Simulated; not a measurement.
# SiB6, r2SCAN: a self-consistent calculation at fixed positions

Program: an electronic-structure code (development build), plane waves with its own PAW datasets. The cell is a known structure type with other elements put in, then strained and with its atoms displaced. It was generated, and needn't be a real material.

## Input

Lengths are in Å, energies in eV and positions fractional. Keys for the starting density, mixing and convergence are left out.

```yaml
crystal:
  lattice:
    - [3.865314, -0.01329, -0.00144]
    - [-0.01329, 3.837731, -0.02238]
    - [-0.00144, -0.02238, 3.902561]
  atoms:
    - { symbol: Si, position: [0.003768, 0.003498, 0.994433] }
    - { symbol: B, position: [0.501595, 0.516585, 0.197093] }
    - { symbol: B, position: [0.513132, 0.490809, 0.802854] }
    - { symbol: B, position: [0.2075, 0.500408, 0.49542] }
    - { symbol: B, position: [0.79549, 0.497256, 0.490679] }
    - { symbol: B, position: [0.523739, 0.192831, 0.506973] }
    - { symbol: B, position: [0.491048, 0.805277, 0.494447] }
kpoints:
  mp_grid: { grid: [5, 5, 5], shift: [0.0, 0.0, 0.0] }
magnetization:
  spin_polarized: false
scf:
  occupations: { method: fermi_dirac }
  lower_state_search: "off"
hamiltonian:
  pseudopotentials: { kind: paw }
  xc: r2scan
basis:
  ecutwfc: 500
```

## Result

- Free energy: -1572.9863 eV per cell, -224.7123 eV per atom (its zero depends on the PAW datasets)
- Energy extrapolated to zero smearing: -1572.9808 eV per cell
- Valence electrons: 22
- k-points at the start of the run: 63
- Spin: not polarised

Electrons near each atom are the smooth valence density's integral over a sphere (radii in Å: Si 1.40, B 1.15). The spheres may overlap, only waves up to 11 Å⁻¹ are summed, and the values aren't ionic charges.

| Atom | Electrons |
|---|---|
| Si 1 | 2.64 |
| B 2 | 4.12 |
| B 3 | 4.04 |
| B 4 | 4.03 |
| B 5 | 4.16 |
| B 6 | 4.14 |
| B 7 | 4.19 |

Long-wave Fourier components of the smooth valence density, as its integral over the cell times exp(-iG·r), in electrons:

| h k l | d, Å | Re | Im |
|---|---|---|---|
| 0 0 1 | 3.902 | -4.96 | -0.10 |
| 1 0 0 | 3.865 | -5.09 | 0.32 |
| 0 1 0 | 3.837 | -4.81 | 0.04 |
| 0 1 -1 | 2.752 | 1.24 | -0.13 |
| 1 0 -1 | 2.747 | 1.76 | -0.09 |
| 1 0 1 | 2.745 | 1.64 | -0.12 |
| 1 -1 0 | 2.733 | 1.34 | 0.00 |
| 0 1 1 | 2.720 | 1.74 | 0.16 |
| 1 1 0 | 2.714 | 1.83 | -0.20 |
| 1 -1 1 | 2.247 | 2.36 | -0.05 |
| 1 1 -1 | 2.237 | 1.86 | -0.07 |
| 1 -1 -1 | 2.230 | 1.81 | -0.06 |
| 1 1 1 | 2.219 | 1.46 | -0.02 |
| 0 0 2 | 1.951 | 1.39 | 0.09 |

This state isn't known to be the ground state.
